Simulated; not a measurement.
# O4F8Sn8, r2SCAN: a self-consistent calculation at fixed positions

Program: an electronic-structure code (development build), plane waves with its own PAW datasets. The cell is strained, with displaced atoms. It was generated, and needn't be a real material.

## Input

Lengths are in Å, energies in eV and positions fractional. Keys for the starting density, mixing and convergence are left out.

```yaml
crystal:
  lattice:
    - [4.749792, 4.108337, 0.014343]
    - [4.605468, -3.942211, 0.007895]
    - [1.379626, 0.016901, -9.934358]
  atoms:
    - { symbol: O, position: [0.34994, 0.384866, 0.335528] }
    - { symbol: O, position: [0.37916, 0.388892, 0.854292] }
    - { symbol: O, position: [0.629526, 0.614241, 0.153981] }
    - { symbol: O, position: [0.599583, 0.602146, 0.663596] }
    - { symbol: F, position: [0.843643, 0.508076, 0.394986] }
    - { symbol: F, position: [0.864913, 0.495134, 0.908896] }
    - { symbol: F, position: [0.496878, 0.148172, 0.10086] }
    - { symbol: F, position: [0.495662, 0.123135, 0.607789] }
    - { symbol: F, position: [0.132857, 0.513486, 0.092986] }
    - { symbol: F, position: [0.1197, 0.503944, 0.588964] }
    - { symbol: F, position: [0.486906, 0.856994, 0.385642] }
    - { symbol: F, position: [0.477956, 0.846015, 0.918512] }
    - { symbol: Sn, position: [0.273736, 0.695984, 0.256277] }
    - { symbol: Sn, position: [0.290099, 0.709236, 0.769371] }
    - { symbol: Sn, position: [0.716312, 0.294255, 0.247068] }
    - { symbol: Sn, position: [0.692291, 0.307362, 0.761603] }
    - { symbol: Sn, position: [0.214394, 0.195737, 0.487189] }
    - { symbol: Sn, position: [0.201777, 0.23379, 0.986773] }
    - { symbol: Sn, position: [0.789451, 0.789985, 0.00703] }
    - { symbol: Sn, position: [0.780626, 0.818833, 0.502868] }
kpoints:
  mp_grid: { grid: [3, 3, 2], shift: [0.0, 0.5, 0.0] }
magnetization:
  spin_polarized: false
scf:
  occupations: { method: cold, width: 0.1616 }
  lower_state_search: "off"
hamiltonian:
  pseudopotentials: { kind: paw }
  xc: r2scan
basis:
  ecutwfc: 500
```

## Result

- Free energy: -57066.3654 eV per cell, -2853.3183 eV per atom (its zero depends on the PAW datasets)
- Energy extrapolated to zero smearing: -57066.3654 eV per cell
- Valence electrons: 192
- k-points at the start of the run: 10
- Spin: not polarised

Electrons near each atom are the smooth valence density's integral over a sphere (radii in Å: O 0.95, F 0.96, Sn 1.40). The spheres may overlap, only waves up to 11 Å⁻¹ are summed, and the values aren't ionic charges.

| Atom | Electrons |
|---|---|
| O 1 | 5.77 |
| O 2 | 5.86 |
| O 3 | 5.73 |
| O 4 | 5.73 |
| F 5 | 6.71 |
| F 6 | 6.75 |
| F 7 | 6.71 |
| F 8 | 6.71 |
| F 9 | 6.75 |
| F 10 | 6.70 |
| F 11 | 6.71 |
| F 12 | 6.73 |
| Sn 13 | 12.15 |
| Sn 14 | 12.15 |
| Sn 15 | 12.03 |
| Sn 16 | 12.26 |
| Sn 17 | 12.17 |
| Sn 18 | 12.40 |
| Sn 19 | 12.25 |
| Sn 20 | 11.93 |

Long-wave Fourier components of the smooth valence density, as the integral over the cell of the density times exp(-iG·r), in electrons:

| h k l | d, Å | Re | Im |
|---|---|---|---|
| 0 0 1 | 9.938 | 4.39 | -2.18 |
| 1 0 0 | 6.185 | -24.9 | -2.07 |
| 0 1 0 | 5.971 | -28.1 | 0.71 |
| 1 0 1 | 5.474 | 0.37 | -2.64 |
| 0 1 1 | 5.330 | -5.25 | 0.12 |
| 1 0 -1 | 5.053 | -0.99 | 2.62 |
| 0 0 2 | 4.969 | 8.75 | 6.78 |
| 0 1 -1 | 4.930 | -6.51 | 0.18 |
| 1 1 0 | 4.633 | -23.3 | 0.82 |
| 1 1 1 | 4.434 | 2.19 | 3.14 |
| 1 0 2 | 4.054 | 26.9 | -0.26 |
| 1 -1 0 | 4.023 | -6.44 | 0.58 |
| 1 1 -1 | 3.997 | 0.17 | -2.08 |
| 0 1 2 | 3.997 | 20.8 | -1.57 |

This state isn't known to be the ground state.
